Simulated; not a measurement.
# TbPd2Si2, r2SCAN: a self-consistent calculation at fixed positions

Program: an electronic-structure code (development build), plane waves with its own PAW datasets. The cell is disordered. It was generated, and needn't be a real material.

## Input

Lengths are in Å, energies in eV and positions fractional. Keys for the starting density, mixing and convergence are left out.

```yaml
crystal:
  lattice:
    - [4.918901, -0.307216, 0.292293]
    - [-0.038404, 4.213915, -0.25725]
    - [0.201098, -0.878952, 4.451426]
  atoms:
    - { symbol: Tb, position: [0.096706, 0.923693, 0.397623] }
    - { symbol: Pd, position: [0.536845, 0.504795, 0.129097] }
    - { symbol: Pd, position: [0.015913, 0.301369, 0.997678] }
    - { symbol: Si, position: [0.340307, 0.52446, 0.661138] }
    - { symbol: Si, position: [0.782819, 0.457421, 0.62128] }
kpoints:
  mp_grid: { grid: [4, 5, 4], shift: [0.0, 0.0, 0.0] }
magnetization:
  spin_polarized: false
scf:
  occupations: { method: fermi_dirac }
  lower_state_search: standard
hamiltonian:
  pseudopotentials: { kind: paw }
  xc: r2scan
basis:
  ecutwfc: 500
```

## Result

- Free energy: -25201.5230 eV per cell, -5040.3046 eV per atom (its zero depends on the PAW datasets)
- Energy extrapolated to zero smearing: -25201.4488 eV per cell
- Valence electrons: 63
- k-points at the start of the run: 42
- Spin: not polarised

Electrons near each atom are the smooth valence density's integral over a sphere (radii in Å: Tb 1.40, Pd 1.40, Si 1.40). The spheres may overlap, only waves up to 11 Å⁻¹ are summed, and the values aren't ionic charges.

| Atom | Electrons |
|---|---|
| Tb 1 | 17.07 |
| Pd 2 | 17.55 |
| Pd 3 | 17.64 |
| Si 4 | 3.79 |
| Si 5 | 3.73 |

Long-wave Fourier components of the smooth valence density, as the integral over the cell of the density times exp(-iG·r), in electrons:

| h k l | d, Å | Re | Im |
|---|---|---|---|
| 1 0 0 | 4.899 | 12.0 | -6.44 |
| 0 0 1 | 4.372 | 10.1 | -15.6 |
| 0 1 0 | 4.080 | -10.0 | -6.66 |
| 0 1 -1 | 3.436 | -24.2 | -16.7 |
| 1 0 1 | 3.435 | -6.24 | 8.69 |
| 1 -1 0 | 3.211 | 14.9 | -1.16 |
| 1 0 -1 | 3.113 | -1.82 | 3.45 |
| 1 1 0 | 3.064 | 19.0 | -15.6 |
| 1 -1 1 | 2.983 | -7.01 | 6.60 |
| 0 1 1 | 2.672 | -13.8 | -12.6 |
| 1 1 -1 | 2.669 | -3.45 | 3.12 |
| 2 0 0 | 2.450 | 20.9 | -14.8 |
| 1 1 1 | 2.375 | -7.59 | -21.0 |
| 1 -1 -1 | 2.317 | 7.04 | 23.1 |

This state isn't known to be the ground state. Spin polarisation was switched off, and a magnetic state may lie much lower.
